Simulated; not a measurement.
# Zr, r2SCAN: a self-consistent calculation at fixed positions

Program: an electronic-structure code (development build), plane waves with its own PAW datasets. The system is an isolated atom, molecule or cluster in a periodic box.

## Input

Lengths are in Å, energies in eV and positions fractional. Keys for the starting density, mixing and convergence are left out.

```yaml
crystal:
  lattice:
    - [9.307394, 0.0, 0.0]
    - [0.0, 9.616574, 0.0]
    - [0.0, 0.0, 9.332627]
  atoms:
    - { symbol: Zr, position: [0.5, 0.5, 0.5], spin: 2.0 }
kpoints:
  mp_grid: { grid: [1, 1, 1], shift: [0.0, 0.0, 0.0] }
magnetization:
  spin_polarized: true
scf:
  occupations: { method: fermi_dirac, width: 0.0977 }
hamiltonian:
  pseudopotentials: { kind: paw }
  xc: r2scan
basis:
  ecutwfc: 500
```

## Result

- Free energy: -4189.3738 eV per cell, -4189.3738 eV per atom (its zero depends on the PAW datasets)
- Energy extrapolated to zero smearing: -4189.3724 eV per cell
- Valence electrons: 12
- k-points at the start of the run: 1 (the crystal's symmetry wasn't imposed)
- Spin: collinear
- Total spin moment of the cell: about 4.0 μB

Electrons near each atom are the smooth valence density's integral over a sphere (radii in Å: Zr 1.40). The spheres may overlap, only waves up to 11 Å⁻¹ are summed, and the values aren't ionic charges. The spin moments are the program's own, from other spheres that don't overlap.

| Atom | Electrons | Spin moment, μB |
|---|---|---|
| Zr 1 | 10.00 | 3.98 |

Long-wave Fourier components of the smooth valence density, as its integral over the cell times exp(-iG·r), in electrons:

| h k l | d, Å | Re | Im |
|---|---|---|---|
| 0 1 0 | 9.617 | -11.0 | 0.00 |
| 0 0 1 | 9.333 | -10.9 | 0.00 |
| 1 0 0 | 9.307 | -10.9 | 0.00 |
| 0 1 1 | 6.697 | 10.1 | 0.00 |
| 0 1 -1 | 6.697 | 10.1 | 0.00 |
| 1 1 0 | 6.688 | 10.1 | 0.00 |
| 1 -1 0 | 6.688 | 10.1 | 0.00 |
| 1 0 1 | 6.590 | 10.0 | 0.00 |
| 1 0 -1 | 6.590 | 10.0 | 0.00 |
| 1 1 1 | 5.436 | -9.30 | 0.00 |
| 1 1 -1 | 5.436 | -9.29 | 0.00 |
| 1 -1 1 | 5.436 | -9.34 | 0.00 |
| 1 -1 -1 | 5.436 | -9.29 | 0.00 |
| 0 2 0 | 4.808 | 8.81 | 0.00 |

This state isn't known to be the ground state.
